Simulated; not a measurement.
# Al2Sn5Rh6, a composed functional: a self-consistent calculation at fixed positions

Program: an electronic-structure code (development build), plane waves with its own PAW datasets. The cell is a known structure type with other elements put in, at an estimated volume. It was generated, and needn't be a real material.

## Input

Lengths are in Å, energies in eV and positions fractional. Keys for the starting density, mixing and convergence are left out.

```yaml
crystal:
  lattice:
    - [3.3523, 5.80635, 0.0]
    - [-3.3523, 5.80635, 0.0]
    - [0.0, 0.0, 5.706487]
  atoms:
    - { symbol: Al, position: [0.0, 0.0, 0.5] }
    - { symbol: Sn, position: [0.0, 0.5982, 0.0] }
    - { symbol: Sn, position: [0.5982, 0.4018, 0.0] }
    - { symbol: Sn, position: [0.4018, 0.0, 0.0] }
    - { symbol: Al, position: [0.0, 0.0, 0.0] }
    - { symbol: Sn, position: [0.3333, 0.3334, 0.5] }
    - { symbol: Sn, position: [0.6667, 0.6666, 0.5] }
    - { symbol: Rh, position: [0.2551, 0.7449, 0.2542] }
    - { symbol: Rh, position: [0.7449, 0.0, 0.7458] }
    - { symbol: Rh, position: [0.0, 0.2551, 0.2542] }
    - { symbol: Rh, position: [0.2551, 0.7449, 0.7458] }
    - { symbol: Rh, position: [0.7449, 0.0, 0.2542] }
    - { symbol: Rh, position: [0.0, 0.2551, 0.7458] }
kpoints:
  mp_grid: { grid: [3, 3, 3], shift: [0.0, 0.0, 0.0] }
magnetization:
  spin_polarized: false
scf:
  occupations: { method: fermi_dirac }
  lower_state_search: "off"
hamiltonian:
  pseudopotentials: { kind: paw }
  xc: { exchange: { rpbe: 0.24, slater: 0.76 }, correlation: pbe }
basis:
  ecutwfc: 420
```

## Result

- Free energy: -68022.0319 eV per cell, -5232.4640 eV per atom (its zero depends on the PAW datasets)
- Energy extrapolated to zero smearing: -68021.9457 eV per cell
- Valence electrons: 178
- k-points at the start of the run: 8
- Spin: not polarised

Electrons near each atom are the smooth valence density's integral over a sphere (radii in Å: Al 1.40, Sn 1.40, Rh 1.40). The spheres may overlap, only waves up to 11 Å⁻¹ are summed, and the values aren't ionic charges.

| Atom | Electrons |
|---|---|
| Al 1 | 4.16 |
| Sn 2 | 12.36 |
| Sn 3 | 12.36 |
| Sn 4 | 12.36 |
| Al 5 | 4.21 |
| Sn 6 | 12.15 |
| Sn 7 | 12.15 |
| Rh 8 | 16.61 |
| Rh 9 | 16.61 |
| Rh 10 | 16.61 |
| Rh 11 | 16.61 |
| Rh 12 | 16.61 |
| Rh 13 | 16.61 |

Long-wave Fourier components of the smooth valence density, as its integral over the cell times exp(-iG·r), in electrons:

| h k l | d, Å | Re | Im |
|---|---|---|---|
| 0 1 0 | 5.806 | 12.7 | 0.00 |
| 1 0 0 | 5.806 | 12.8 | 0.00 |
| 1 1 0 | 5.806 | 12.8 | 0.00 |
| 0 0 1 | 5.707 | 9.26 | 0.00 |
| 0 1 1 | 4.070 | 3.10 | 0.00 |
| 0 1 -1 | 4.070 | 3.10 | 0.00 |
| 1 0 1 | 4.070 | 3.09 | 0.00 |
| 1 0 -1 | 4.070 | 3.09 | 0.00 |
| 1 1 1 | 4.070 | 3.09 | 0.00 |
| 1 1 -1 | 4.070 | 3.09 | 0.00 |
| 1 2 0 | 3.352 | -16.9 | 29.4 |
| 1 -1 0 | 3.352 | -16.9 | 29.4 |
| 2 1 0 | 3.352 | -16.9 | -29.4 |
| 0 2 0 | 2.903 | -14.5 | 0.00 |

This state isn't known to be the ground state.
